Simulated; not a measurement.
# SrFeO2, PBE with spin-orbit coupling: a self-consistent calculation at fixed positions

Program: an electronic-structure code (development build), plane waves with its own PAW datasets. The cell matches entry 4124111 of the Crystallography Open Database, at 1.041 times its volume per atom.

## Input

Lengths are in Å, energies in eV and positions fractional. Keys for the starting density, mixing and convergence are left out.

```yaml
crystal:
  lattice:
    - [4.044831, 0.0, 0.0]
    - [0.0, 4.044831, 0.0]
    - [0.0, 0.0, 3.521617]
  atoms:
    - { symbol: Sr, position: [0.5, 0.5, 0.5] }
    - { symbol: Fe, position: [0.0, 0.0, 0.0], spin: 4, spin_axis: [1.0, 0.0, 0.0] }
    - { symbol: O, position: [0.5, 0.0, 0.0] }
    - { symbol: O, position: [0.0, 0.5, 0.0] }
kpoints:
  mp_grid: { grid: [5, 5, 5], shift: [0.5, 0.5, 0.0] }
magnetization:
  noncollinear: true
  spin_orbit: true
scf:
  occupations: { method: fermi_dirac }
hamiltonian:
  pseudopotentials: { kind: paw_fr }
  xc: pbe
basis:
  ecutwfc: 420
```

## Result

- Free energy: -9163.0771 eV per cell, -2290.7693 eV per atom (its zero depends on the PAW datasets)
- Energy extrapolated to zero smearing: -9163.0441 eV per cell
- Valence electrons: 38
- k-points at the start of the run: 27
- Spin: spinor wavefunctions
- Total spin moment of the cell: about (3.3, 0.0, 0.0) μB

Electrons near each atom are the smooth valence density's integral over a sphere (radii in Å: Sr 1.40, Fe 1.40, O 0.95). The spheres may overlap, only waves up to 11 Å⁻¹ are summed, and the values aren't ionic charges. The spin moments are the program's own, under a smooth weight round each atom that overlaps its neighbours', so an atom can show some of a neighbour's spin and they needn't add up to the total.

| Atom | Electrons | Spin moment (x, y, z), μB |
|---|---|---|
| Sr 1 | 8.09 | -0.01, 0.00, 0.00 |
| Fe 2 | 15.64 | 2.93, 0.00, 0.00 |
| O 3 | 5.63 | 0.33, 0.00, 0.00 |
| O 4 | 5.63 | 0.33, 0.00, 0.00 |

Long-wave Fourier components of the smooth valence density, as its integral over the cell times exp(-iG·r), in electrons:

| h k l | d, Å | Re | Im |
|---|---|---|---|
| 0 1 0 | 4.045 | 6.71 | 0.00 |
| 1 0 0 | 4.045 | 6.71 | 0.00 |
| 0 0 1 | 3.522 | 16.5 | 0.00 |
| 1 1 0 | 2.860 | 6.70 | 0.00 |
| 1 -1 0 | 2.860 | 6.70 | 0.00 |
| 0 1 1 | 2.656 | 14.4 | 0.00 |
| 0 1 -1 | 2.656 | 14.4 | 0.00 |
| 1 0 1 | 2.656 | 14.4 | 0.00 |
| 1 0 -1 | 2.656 | 14.4 | 0.00 |
| 1 1 1 | 2.220 | -0.59 | 0.00 |
| 1 1 -1 | 2.220 | -0.59 | 0.00 |
| 1 -1 1 | 2.220 | -0.59 | 0.00 |
| 1 -1 -1 | 2.220 | -0.59 | 0.00 |
| 0 2 0 | 2.022 | 17.0 | 0.00 |

This state isn't known to be the ground state.
